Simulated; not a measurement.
# Sc4Pt6GeSi3, r2SCAN: a self-consistent calculation at fixed positions

Program: an electronic-structure code (development build), plane waves with its own PAW datasets. The cell is a crystal's, with a point defect. It was generated, and needn't be a real material.

## Input

Lengths are in Å, energies in eV and positions fractional. Keys for the starting density, mixing and convergence are left out.

```yaml
crystal:
  lattice:
    - [6.465333, 0.078137, -0.117746]
    - [0.106831, 8.699361, -0.131719]
    - [-0.074786, -0.06119, 4.060071]
  atoms:
    - { symbol: Sc, position: [0.381871, 0.177358, 0.053071] }
    - { symbol: Sc, position: [0.612051, 0.828229, 0.941821] }
    - { symbol: Sc, position: [0.890607, 0.324358, 0.974852] }
    - { symbol: Sc, position: [0.121201, 0.669872, 0.980176] }
    - { symbol: Pt, position: [0.217013, 0.426973, 0.523929] }
    - { symbol: Pt, position: [0.813543, 0.584144, 0.486091] }
    - { symbol: Pt, position: [0.693641, 0.092701, 0.529729] }
    - { symbol: Pt, position: [0.299034, 0.917419, 0.539659] }
    - { symbol: Pt, position: [0.990305, 0.995794, 0.991345] }
    - { symbol: Pt, position: [0.506301, 0.486199, 0.04081] }
    - { symbol: Ge, position: [0.100175, 0.142334, 0.472436] }
    - { symbol: Si, position: [0.952051, 0.825411, 0.497435] }
    - { symbol: Si, position: [0.57085, 0.342297, 0.542758] }
    - { symbol: Si, position: [0.422705, 0.655805, 0.47827] }
kpoints:
  mp_grid: { grid: [3, 2, 5], shift: [0.0, 0.5, 0.5] }
magnetization:
  spin_polarized: false
scf:
  occupations: { method: fermi_dirac, width: 0.0215 }
  lower_state_search: "off"
hamiltonian:
  pseudopotentials: { kind: paw }
  xc: r2scan
basis:
  ecutwfc: 500
```

## Result

- Free energy: -90018.2897 eV per cell, -6429.8778 eV per atom (its zero depends on the PAW datasets)
- Energy extrapolated to zero smearing: -90018.2846 eV per cell
- Valence electrons: 178
- k-points at the start of the run: 15
- Spin: not polarised

Electrons near each atom are the smooth valence density's integral over a sphere (radii in Å: Sc 1.40, Pt 1.40, Ge 1.40, Si 1.40). The spheres may overlap, only waves up to 11 Å⁻¹ are summed, and the values aren't ionic charges.

| Atom | Electrons |
|---|---|
| Sc 1 | 9.62 |
| Sc 2 | 9.53 |
| Sc 3 | 9.50 |
| Sc 4 | 9.63 |
| Pt 5 | 17.25 |
| Pt 6 | 17.19 |
| Pt 7 | 17.15 |
| Pt 8 | 17.33 |
| Pt 9 | 17.29 |
| Pt 10 | 17.38 |
| Ge 11 | 13.62 |
| Si 12 | 3.97 |
| Si 13 | 4.16 |
| Si 14 | 3.95 |

Long-wave Fourier components of the smooth valence density, as its integral over the cell times exp(-iG·r), in electrons:

| h k l | d, Å | Re | Im |
|---|---|---|---|
| 0 1 0 | 8.695 | 4.95 | -8.53 |
| 1 0 0 | 6.461 | 6.79 | -7.00 |
| 1 1 0 | 5.245 | 8.56 | -4.63 |
| 1 -1 0 | 5.128 | 14.3 | -0.63 |
| 0 2 0 | 4.347 | 31.7 | -8.23 |
| 0 0 1 | 4.057 | -13.5 | 4.81 |
| 0 1 -1 | 3.719 | -0.22 | -0.20 |
| 1 2 0 | 3.647 | 16.6 | -11.1 |
| 0 1 1 | 3.635 | -8.78 | 11.4 |
| 1 -2 0 | 3.568 | -18.3 | 9.81 |
| 1 0 -1 | 3.493 | -4.60 | 5.25 |
| 1 0 1 | 3.381 | -6.66 | 8.39 |
| 1 1 -1 | 3.285 | 24.4 | 9.15 |
| 2 0 0 | 3.230 | -4.92 | -5.58 |

This state isn't known to be the ground state.
